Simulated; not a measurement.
# VRh3, PBE: a self-consistent calculation at fixed positions

Program: an electronic-structure code (development build), plane waves with its own PAW datasets. The cell is strained, with displaced atoms. It was generated, and needn't be a real material.

## Input

Lengths are in Å, energies in eV and positions fractional. Keys for the starting density, mixing and convergence are left out.

```yaml
crystal:
  lattice:
    - [3.656502, -0.003294, -0.019633]
    - [-0.003294, 3.654004, 0.016854]
    - [-0.019633, 0.016854, 3.661675]
  atoms:
    - { symbol: V, position: [0.987818, 0.958259, 0.006664] }
    - { symbol: Rh, position: [0.980687, 0.511424, 0.499244] }
    - { symbol: Rh, position: [0.494418, 0.99084, 0.478351] }
    - { symbol: Rh, position: [0.523235, 0.506498, 0.017723] }
kpoints:
  mp_grid: { grid: [5, 5, 5], shift: [0.0, 0.0, 0.5] }
magnetization:
  spin_polarized: false
scf:
  occupations: { method: fermi_dirac }
  lower_state_search: "off"
hamiltonian:
  pseudopotentials: { kind: paw }
  xc: pbe
basis:
  ecutwfc: 420
```

## Result

- Free energy: -22121.4961 eV per cell, -5530.3740 eV per atom (its zero depends on the PAW datasets)
- Energy extrapolated to zero smearing: -22121.4599 eV per cell
- Valence electrons: 64
- k-points at the start of the run: 63
- Spin: not polarised

Electrons near each atom are the smooth valence density's integral over a sphere (radii in Å: V 1.40, Rh 1.40). The spheres may overlap, only waves up to 11 Å⁻¹ are summed, and the values aren't ionic charges.

| Atom | Electrons |
|---|---|
| V 1 | 12.90 |
| Rh 2 | 16.93 |
| Rh 3 | 16.90 |
| Rh 4 | 16.94 |

Long-wave Fourier components of the smooth valence density, as the integral over the cell of the density times exp(-iG·r), in electrons:

| h k l | d, Å | Re | Im |
|---|---|---|---|
| 0 0 1 | 3.661 | -2.83 | -3.51 |
| 1 0 0 | 3.656 | -2.83 | 3.59 |
| 0 1 0 | 3.654 | -3.15 | 4.59 |
| 1 0 -1 | 2.601 | -1.95 | -0.81 |
| 0 1 1 | 2.598 | -1.84 | 0.62 |
| 1 -1 0 | 2.587 | -1.91 | -3.94 |
| 1 1 0 | 2.582 | -2.44 | -0.56 |
| 0 1 -1 | 2.575 | -2.21 | 1.61 |
| 1 0 1 | 2.574 | -1.65 | 3.03 |
| 1 -1 -1 | 2.127 | 27.6 | -0.61 |
| 1 1 -1 | 2.111 | 27.1 | 1.71 |
| 1 1 1 | 2.109 | 26.7 | 1.66 |
| 1 -1 1 | 2.099 | 26.8 | -0.67 |
| 0 0 2 | 1.831 | 21.8 | -0.09 |

This state isn't known to be the ground state.
